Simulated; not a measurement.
# Mn2Ag2F6, a composed functional: a self-consistent calculation at fixed positions

Program: an electronic-structure code (development build), plane waves with its own PAW datasets. The cell is a known structure type with other elements put in, at an estimated volume. It was generated, and needn't be a real material.

## Input

Lengths are in Å, energies in eV and positions fractional. Keys for the starting density, mixing and convergence are left out.

```yaml
crystal:
  lattice:
    - [3.843702, 3.843702, 0.0]
    - [0.0, 3.843702, 3.843702]
    - [3.843702, 0.0, 3.843702]
  atoms:
    - { symbol: Mn, position: [0.25, 0.25, 0.25], spin: 4.5 }
    - { symbol: Mn, position: [0.75, 0.75, 0.75], spin: 4.5 }
    - { symbol: Ag, position: [0.0, 0.0, 0.0] }
    - { symbol: Ag, position: [0.5, 0.5, 0.5] }
    - { symbol: F, position: [0.0, 0.5, 0.5] }
    - { symbol: F, position: [0.5, 0.0, 0.0] }
    - { symbol: F, position: [0.0, 0.5, 0.0] }
    - { symbol: F, position: [0.5, 0.0, 0.5] }
    - { symbol: F, position: [0.0, 0.0, 0.5] }
    - { symbol: F, position: [0.5, 0.5, 0.0] }
kpoints:
  mp_grid: { grid: [4, 4, 4], shift: [0.0, 0.0, 0.0] }
magnetization:
  spin_polarized: true
scf:
  occupations: { method: tetrahedron }
hamiltonian:
  pseudopotentials: { kind: paw }
  xc:
    exchange: { pbe: { weight: 1.0, kappa: 1.208, mu: 0.1376 } }
    correlation: pbesol
basis:
  ecutwfc: 420
```

## Result

- Free energy: -27636.7931 eV per cell, -2763.6793 eV per atom (its zero depends on the PAW datasets)
- Valence electrons: 110
- k-points at the start of the run: 8
- Spin: collinear
- Total spin moment of the cell: about 9.4 μB

Electrons near each atom are the smooth valence density's integral over a sphere (radii in Å: Mn 1.40, Ag 1.40, F 0.96). The spheres may overlap, only waves up to 11 Å⁻¹ are summed, and the values aren't ionic charges. The spin moments are the program's own, from other spheres that don't overlap.

| Atom | Electrons | Spin moment, μB |
|---|---|---|
| Mn 1 | 15.38 | 3.76 |
| Mn 2 | 15.38 | 3.76 |
| Ag 3 | 17.82 | 0.00 |
| Ag 4 | 17.82 | 0.00 |
| F 5 | 6.77 | 0.09 |
| F 6 | 6.77 | 0.09 |
| F 7 | 6.77 | 0.09 |
| F 8 | 6.77 | 0.09 |
| F 9 | 6.77 | 0.09 |
| F 10 | 6.77 | 0.09 |

Long-wave Fourier components of the smooth valence density, as the integral over the cell of the density times exp(-iG·r), in electrons:

| h k l | d, Å | Re | Im |
|---|---|---|---|
| 0 1 1 | 3.844 | -6.05 | 0.00 |
| 1 0 1 | 3.844 | -6.05 | 0.00 |
| 1 1 0 | 3.844 | -6.05 | 0.00 |
| 0 1 -1 | 2.718 | 32.6 | 0.00 |
| 1 0 -1 | 2.718 | 32.6 | 0.00 |
| 1 1 2 | 2.718 | 32.6 | 0.00 |
| 1 2 1 | 2.718 | 32.6 | 0.00 |
| 1 -1 0 | 2.718 | 32.6 | 0.00 |
| 2 1 1 | 2.718 | 32.6 | 0.00 |
| 0 0 2 | 2.219 | 29.1 | 0.00 |
| 0 2 0 | 2.219 | 29.1 | 0.00 |
| 2 0 0 | 2.219 | 29.1 | 0.00 |
| 2 2 2 | 2.219 | 29.1 | 0.00 |
| 0 2 2 | 1.922 | 53.5 | 0.00 |

This state isn't known to be the ground state.
